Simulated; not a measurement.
# Cu2H2, LDA: a self-consistent calculation at fixed positions

Program: an electronic-structure code (development build), plane waves with its own PAW datasets. The cell matches entry 9008866 of the Crystallography Open Database, at 0.998 times its volume per atom.

## Input

Lengths are in Å, energies in eV and positions fractional. Keys for the starting density, mixing and convergence are left out.

```yaml
crystal:
  lattice:
    - [2.8911028, 0.0, 0.0]
    - [-1.4455514, 2.50376698, 0.0]
    - [0.0, 0.0, 4.61097419]
  atoms:
    - { symbol: Cu, position: [0.33333, 0.66667, 0.0] }
    - { symbol: Cu, position: [0.66666, 0.33333, 0.5] }
    - { symbol: H, position: [0.33333, 0.66667, 0.385] }
    - { symbol: H, position: [0.66666, 0.33333, 0.885] }
kpoints:
  mp_grid: { grid: [7, 7, 4], shift: [0.0, 0.0, 0.0] }
magnetization:
  spin_polarized: false
scf:
  occupations: { method: fermi_dirac }
hamiltonian:
  pseudopotentials: { kind: paw }
  xc: lda
basis:
  ecutwfc: 420
```

## Result

- Free energy: -13142.1508 eV per cell, -3285.5377 eV per atom (its zero depends on the PAW datasets)
- Energy extrapolated to zero smearing: -13142.1496 eV per cell
- Valence electrons: 40
- k-points at the start of the run: 24
- Spin: not polarised

Electrons near each atom are the smooth valence density's integral over a sphere (radii in Å: Cu 1.40, H 0.66). The spheres may overlap, only waves up to 11 Å⁻¹ are summed, and the values aren't ionic charges.

| Atom | Electrons |
|---|---|
| Cu 1 | 18.56 |
| Cu 2 | 18.56 |
| H 3 | 0.70 |
| H 4 | 0.70 |

Long-wave Fourier components of the smooth valence density, as its integral over the cell times exp(-iG·r), in electrons:

| h k l | d, Å | Re | Im |
|---|---|---|---|
| 1 0 0 | 2.504 | -13.8 | 0.00 |
| 1 -1 0 | 2.504 | -13.8 | 0.00 |
| 0 1 0 | 2.504 | -13.8 | 0.00 |
| 0 0 2 | 2.305 | 25.3 | 1.01 |
| 0 1 1 | 2.200 | 0.55 | 20.5 |
| 0 1 -1 | 2.200 | -0.55 | 20.5 |
| 1 0 1 | 2.200 | -0.55 | -20.5 |
| 1 0 -1 | 2.200 | 0.55 | -20.5 |
| 1 -1 1 | 2.200 | 0.55 | 20.5 |
| 1 -1 -1 | 2.200 | -0.55 | 20.5 |
| 0 1 2 | 1.696 | -9.89 | -0.30 |
| 0 1 -2 | 1.696 | -9.89 | 0.30 |
| 1 0 2 | 1.696 | -9.89 | -0.30 |
| 1 0 -2 | 1.696 | -9.89 | 0.30 |

This state isn't known to be the ground state.
